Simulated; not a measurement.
# Ni2Te2Co2, r2SCAN +U with spin-orbit coupling: a self-consistent calculation at fixed positions

Program: an electronic-structure code (development build), plane waves with its own PAW datasets. The cell is a known structure type with other elements put in, at an estimated volume. It was generated, and needn't be a real material.

## Input

Lengths are in Å, energies in eV and positions fractional. Keys for the starting density, mixing and convergence are left out.

```yaml
crystal:
  lattice:
    - [5.155406, 0.0, 0.0]
    - [0.0, 4.967408, 0.0]
    - [0.0, 0.0, 8.695127]
  atoms:
    - { symbol: Ni, position: [0.0, 0.0, 0.5498], spin: 2, spin_axis: [0.0, 0.0, 1.0] }
    - { symbol: Ni, position: [0.5, 0.5, 0.4502], spin: 2, spin_axis: [0.0, 0.0, 1.0] }
    - { symbol: Te, position: [0.0, 0.0, 0.0127] }
    - { symbol: Te, position: [0.5, 0.5, 0.9873] }
    - { symbol: Co, position: [0.0, 0.5, 0.2725], spin: 3, spin_axis: [0.0, 0.0, 1.0] }
    - { symbol: Co, position: [0.5, 0.0, 0.7275], spin: 3, spin_axis: [0.0, 0.0, 1.0] }
kpoints:
  mp_grid: { grid: [4, 4, 2], shift: [0.5, 0.5, 0.0] }
magnetization:
  noncollinear: true
  spin_orbit: true
scf:
  occupations: { method: fermi_dirac }
hamiltonian:
  pseudopotentials: { kind: paw_fr }
  xc: r2scan
  hubbard:
    projectors: all-electron-ortho-atomic
    sites:
      - { species: Co, l: d, u_eff: 4.36 }
      - { species: Ni, l: d, u_eff: 2.41 }
basis:
  ecutwfc: 500
```

## Result

- Free energy: -35901.4584 eV per cell, -5983.5764 eV per atom (its zero depends on the PAW datasets)
- Energy extrapolated to zero smearing: -35901.4069 eV per cell
- Valence electrons: 102
- k-points at the start of the run: 8
- Spin: spinor wavefunctions
- Total spin moment of the cell: about (0.0, 0.0, 6.4) μB

Electrons near each atom are the smooth valence density's integral over a sphere (radii in Å: Ni 1.38, Te 1.40, Co 1.39). The spheres may overlap, only waves up to 11 Å⁻¹ are summed, and the values aren't ionic charges. The spin moments are the program's own, under a smooth weight round each atom that overlaps its neighbours', so an atom can show some of a neighbour's spin and they needn't add up to the total.

| Atom | Electrons | Spin moment (x, y, z), μB |
|---|---|---|
| Ni 1 | 16.79 | 0.00, 0.00, 1.03 |
| Ni 2 | 16.79 | 0.00, 0.00, 1.03 |
| Te 3 | 13.85 | 0.00, 0.00, -0.01 |
| Te 4 | 13.85 | 0.00, 0.00, -0.01 |
| Co 5 | 15.78 | 0.00, 0.00, 1.88 |
| Co 6 | 15.78 | 0.00, 0.00, 1.88 |

Eigenvalues of the Hubbard occupation matrices (spin and orbital together):

- Ni 1 3d: 0.01 0.93 0.96 0.98 0.98 0.99 0.99 0.99 0.99 1.00
- Ni 2 3d: 0.01 0.93 0.96 0.98 0.98 0.99 0.99 0.99 0.99 1.00
- Co 5 3d: 0.01 0.01 0.94 0.98 0.98 0.98 0.99 0.99 0.99 0.99
- Co 6 3d: 0.01 0.01 0.94 0.98 0.98 0.98 0.99 0.99 0.99 0.99

Long-wave Fourier components of the smooth valence density, as its integral over the cell times exp(-iG·r), in electrons:

| h k l | d, Å | Re | Im |
|---|---|---|---|
| 0 0 1 | 8.695 | -7.91 | 0.00 |
| 1 0 1 | 4.434 | 0.00 | -21.1 |
| 1 0 -1 | 4.434 | 0.00 | 21.1 |
| 0 0 2 | 4.348 | 21.1 | 0.00 |
| 0 1 1 | 4.313 | 0.00 | 36.1 |
| 0 1 -1 | 4.313 | 0.00 | -36.1 |
| 1 1 0 | 3.577 | 23.3 | 0.00 |
| 1 -1 0 | 3.577 | 23.3 | 0.00 |
| 1 0 2 | 3.324 | 0.00 | -12.4 |
| 1 0 -2 | 3.324 | 0.00 | 12.4 |
| 1 1 1 | 3.308 | -2.91 | 0.00 |
| 1 1 -1 | 3.308 | -2.91 | 0.00 |
| 1 -1 1 | 3.308 | -2.91 | 0.00 |
| 1 -1 -1 | 3.308 | -2.91 | 0.00 |

This state isn't known to be the ground state.
